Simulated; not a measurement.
# I6Nd2, PBE: a self-consistent calculation at fixed positions

Program: an electronic-structure code (development build), plane waves with its own PAW datasets. The cell is a known structure type with other elements put in, then strained and with its atoms displaced. It was generated, and needn't be a real material.

## Input

Lengths are in Å, energies in eV and positions fractional. Keys for the starting density, mixing and convergence are left out.

```yaml
crystal:
  lattice:
    - [7.606723, 0.153683, -0.009328]
    - [-3.670268, 6.511838, 0.084238]
    - [-3.767669, 2.204808, 7.269499]
  atoms:
    - { symbol: I, position: [0.125759, 0.550147, 0.322944] }
    - { symbol: I, position: [0.3578, 0.213878, 0.227935] }
    - { symbol: I, position: [0.75945, 0.921649, 0.257404] }
    - { symbol: I, position: [0.90325, 0.368218, 0.770777] }
    - { symbol: I, position: [0.598926, 0.775914, 0.774076] }
    - { symbol: I, position: [0.288499, 0.080211, 0.753801] }
    - { symbol: Nd, position: [0.130899, 0.794553, 0.520227] }
    - { symbol: Nd, position: [0.815605, 0.149954, 0.485624] }
kpoints:
  mp_grid: { grid: [3, 3, 3], shift: [0.0, 0.0, 0.0] }
magnetization:
  spin_polarized: false
scf:
  occupations: { method: fermi_dirac }
  lower_state_search: "off"
hamiltonian:
  pseudopotentials: { kind: paw }
  xc: pbe
basis:
  ecutwfc: 420
```

## Result

- Free energy: -59746.5938 eV per cell, -7468.3242 eV per atom (its zero depends on the PAW datasets)
- Energy extrapolated to zero smearing: -59745.9190 eV per cell
- Valence electrons: 130
- k-points at the start of the run: 14
- Spin: not polarised

Electrons near each atom are the smooth valence density's integral over a sphere (radii in Å: I 1.40, Nd 1.40). The spheres may overlap, only waves up to 11 Å⁻¹ are summed, and the values aren't ionic charges.

| Atom | Electrons |
|---|---|
| I 1 | 15.16 |
| I 2 | 15.08 |
| I 3 | 15.17 |
| I 4 | 15.11 |
| I 5 | 15.11 |
| I 6 | 15.09 |
| Nd 7 | 11.48 |
| Nd 8 | 11.47 |

Long-wave Fourier components of the smooth valence density, as its integral over the cell times exp(-iG·r), in electrons:

| h k l | d, Å | Re | Im |
|---|---|---|---|
| 0 0 1 | 7.237 | -24.2 | 1.97 |
| 1 0 0 | 6.421 | 10.8 | -2.65 |
| 0 1 0 | 6.258 | 17.4 | -4.64 |
| 1 -1 -1 | 6.226 | 10.1 | 6.03 |
| 0 1 1 | 5.690 | -5.74 | -3.76 |
| 1 0 -1 | 5.679 | -11.0 | 6.09 |
| 1 -1 0 | 5.523 | -11.1 | 9.59 |
| 1 0 1 | 4.237 | -21.0 | -1.26 |
| 1 -1 -2 | 4.188 | 2.31 | 5.67 |
| 0 1 -1 | 4.139 | -1.50 | -5.71 |
| 1 1 0 | 3.869 | -24.3 | 3.18 |
| 2 -1 -1 | 3.801 | -14.4 | 4.63 |
| 1 -2 -1 | 3.736 | -16.9 | 2.65 |
| 0 1 2 | 3.665 | -8.16 | -1.94 |

This state isn't known to be the ground state.
